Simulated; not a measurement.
# Os16, PBE: a self-consistent calculation at fixed positions

Program: an electronic-structure code (development build), plane waves with its own PAW datasets. The cell is a slab in vacuum. It was generated, and needn't be a real material.

## Input

Lengths are in Å, energies in eV and positions fractional. Keys for the starting density, mixing and convergence are left out.

```yaml
crystal:
  lattice:
    - [4.18646, 0.0, 0.0]
    - [-0.021596, 2.633668, 0.0]
    - [0.0, 0.0, 31.188847]
  atoms:
    - { symbol: Os, position: [0.235507, 0.339333, 0.005519] }
    - { symbol: Os, position: [0.176558, 0.726466, 0.078678] }
    - { symbol: Os, position: [0.206586, 0.19121, 0.162873] }
    - { symbol: Os, position: [0.166539, 0.709587, 0.233772] }
    - { symbol: Os, position: [0.194121, 0.227845, 0.296459] }
    - { symbol: Os, position: [0.202767, 0.765489, 0.379364] }
    - { symbol: Os, position: [0.176798, 0.256767, 0.458963] }
    - { symbol: Os, position: [0.187705, 0.639906, 0.526765] }
    - { symbol: Os, position: [0.742775, 0.202533, 0.064564] }
    - { symbol: Os, position: [0.75792, 0.684742, 0.1397] }
    - { symbol: Os, position: [0.701086, 0.243734, 0.209242] }
    - { symbol: Os, position: [0.767042, 0.737216, 0.278701] }
    - { symbol: Os, position: [0.735643, 0.206948, 0.35537] }
    - { symbol: Os, position: [0.697272, 0.787168, 0.430273] }
    - { symbol: Os, position: [0.674807, 0.248615, 0.505819] }
    - { symbol: Os, position: [0.623734, 0.660456, 0.577982] }
kpoints:
  mp_grid: { grid: [4, 7, 1], shift: [0.0, 0.0, 0.0] }
magnetization:
  spin_polarized: false
scf:
  occupations: { method: fermi_dirac }
  lower_state_search: "off"
hamiltonian:
  pseudopotentials: { kind: paw }
  xc: pbe
basis:
  ecutwfc: 420
```

## Result

- Free energy: -182133.0902 eV per cell, -11383.3181 eV per atom (its zero depends on the PAW datasets)
- Energy extrapolated to zero smearing: -182132.8780 eV per cell
- Valence electrons: 256
- k-points at the start of the run: 15
- Spin: not polarised

Electrons near each atom are the smooth valence density's integral over a sphere (radii in Å: Os 1.40). The spheres may overlap, only waves up to 11 Å⁻¹ are summed, and the values aren't ionic charges.

| Atom | Electrons |
|---|---|
| Os 1 | 14.72 |
| Os 2 | 15.73 |
| Os 3 | 15.73 |
| Os 4 | 16.42 |
| Os 5 | 16.11 |
| Os 6 | 15.43 |
| Os 7 | 15.69 |
| Os 8 | 15.72 |
| Os 9 | 15.58 |
| Os 10 | 15.71 |
| Os 11 | 15.94 |
| Os 12 | 16.32 |
| Os 13 | 15.50 |
| Os 14 | 15.48 |
| Os 15 | 15.77 |
| Os 16 | 14.94 |

Long-wave Fourier components of the smooth valence density, as its integral over the cell times exp(-iG·r), in electrons:

| h k l | d, Å | Re | Im |
|---|---|---|---|
| 0 0 1 | 31.189 | -35.5 | -126 |
| 0 0 2 | 15.594 | 28.0 | -20.2 |
| 0 0 3 | 10.396 | -23.3 | -10.2 |
| 0 0 4 | 7.797 | 21.3 | -20.8 |
| 0 0 5 | 6.238 | -1.50 | -4.61 |
| 0 0 6 | 5.198 | -2.60 | -16.4 |
| 0 0 7 | 4.455 | 2.37 | 1.48 |
| 1 0 0 | 4.186 | 11.9 | 0.58 |
| 1 0 1 | 4.149 | 11.7 | -29.1 |
| 1 0 -1 | 4.149 | 8.98 | 6.19 |
| 1 0 2 | 4.043 | -2.22 | -4.82 |
| 1 0 -2 | 4.043 | -14.5 | -11.9 |
| 0 0 8 | 3.899 | -0.68 | -6.68 |
| 1 0 3 | 3.883 | 1.23 | -15.0 |

This state isn't known to be the ground state.
